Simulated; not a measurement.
# Ce4Sb2, PBE: a self-consistent calculation at fixed positions

Program: an electronic-structure code (development build), plane waves with its own PAW datasets. The cell matches entry 8100588 of the Crystallography Open Database, at 0.985 times its volume per atom.

## Input

Lengths are in Å, energies in eV and positions fractional. Keys for the starting density, mixing and convergence are left out.

```yaml
crystal:
  lattice:
    - [0.0, 4.515673, 0.0]
    - [4.515673, 0.0, 0.0]
    - [2.257837, 2.257837, -8.886563]
  atoms:
    - { symbol: Ce, position: [0.5, 0.0, 0.0] }
    - { symbol: Ce, position: [0.0, 0.5, 0.0] }
    - { symbol: Ce, position: [0.17903, 0.17903, 0.64194] }
    - { symbol: Ce, position: [0.82097, 0.82097, 0.35806] }
    - { symbol: Sb, position: [0.36247, 0.36247, 0.27506] }
    - { symbol: Sb, position: [0.63753, 0.63753, 0.72494] }
kpoints:
  mp_grid: { grid: [4, 4, 2], shift: [0.0, 0.0, 0.5] }
magnetization:
  spin_polarized: false
scf:
  occupations: { method: fermi_dirac }
  lower_state_search: "off"
hamiltonian:
  pseudopotentials: { kind: paw }
  xc: pbe
basis:
  ecutwfc: 420
```

## Result

- Free energy: -39276.1197 eV per cell, -6546.0200 eV per atom (its zero depends on the PAW datasets)
- Energy extrapolated to zero smearing: -39275.6836 eV per cell
- Valence electrons: 78
- k-points at the start of the run: 10
- Spin: not polarised

Electrons near each atom are the smooth valence density's integral over a sphere (radii in Å: Ce 1.40, Sb 1.40). The spheres may overlap, only waves up to 11 Å⁻¹ are summed, and the values aren't ionic charges.

| Atom | Electrons |
|---|---|
| Ce 1 | 9.49 |
| Ce 2 | 9.49 |
| Ce 3 | 9.29 |
| Ce 4 | 9.29 |
| Sb 5 | 13.25 |
| Sb 6 | 13.25 |

Long-wave Fourier components of the smooth valence density, as its integral over the cell times exp(-iG·r), in electrons:

| h k l | d, Å | Re | Im |
|---|---|---|---|
| 0 0 1 | 8.887 | 3.58 | 0.00 |
| 0 0 2 | 4.443 | -10.0 | 0.00 |
| 0 1 0 | 4.377 | -8.49 | 0.00 |
| 0 1 1 | 4.377 | -8.49 | 0.00 |
| 1 0 0 | 4.377 | -8.49 | 0.00 |
| 1 0 1 | 4.377 | -8.49 | 0.00 |
| 0 1 2 | 3.591 | 5.94 | 0.00 |
| 1 0 2 | 3.591 | 5.94 | 0.00 |
| 0 1 -1 | 3.591 | 5.94 | 0.00 |
| 1 0 -1 | 3.591 | 5.94 | 0.00 |
| 1 1 1 | 3.193 | 18.7 | 0.00 |
| 1 -1 0 | 3.193 | 18.7 | 0.00 |
| 1 1 0 | 3.005 | -17.5 | 0.00 |
| 1 1 2 | 3.005 | -17.5 | 0.00 |

This state isn't known to be the ground state.
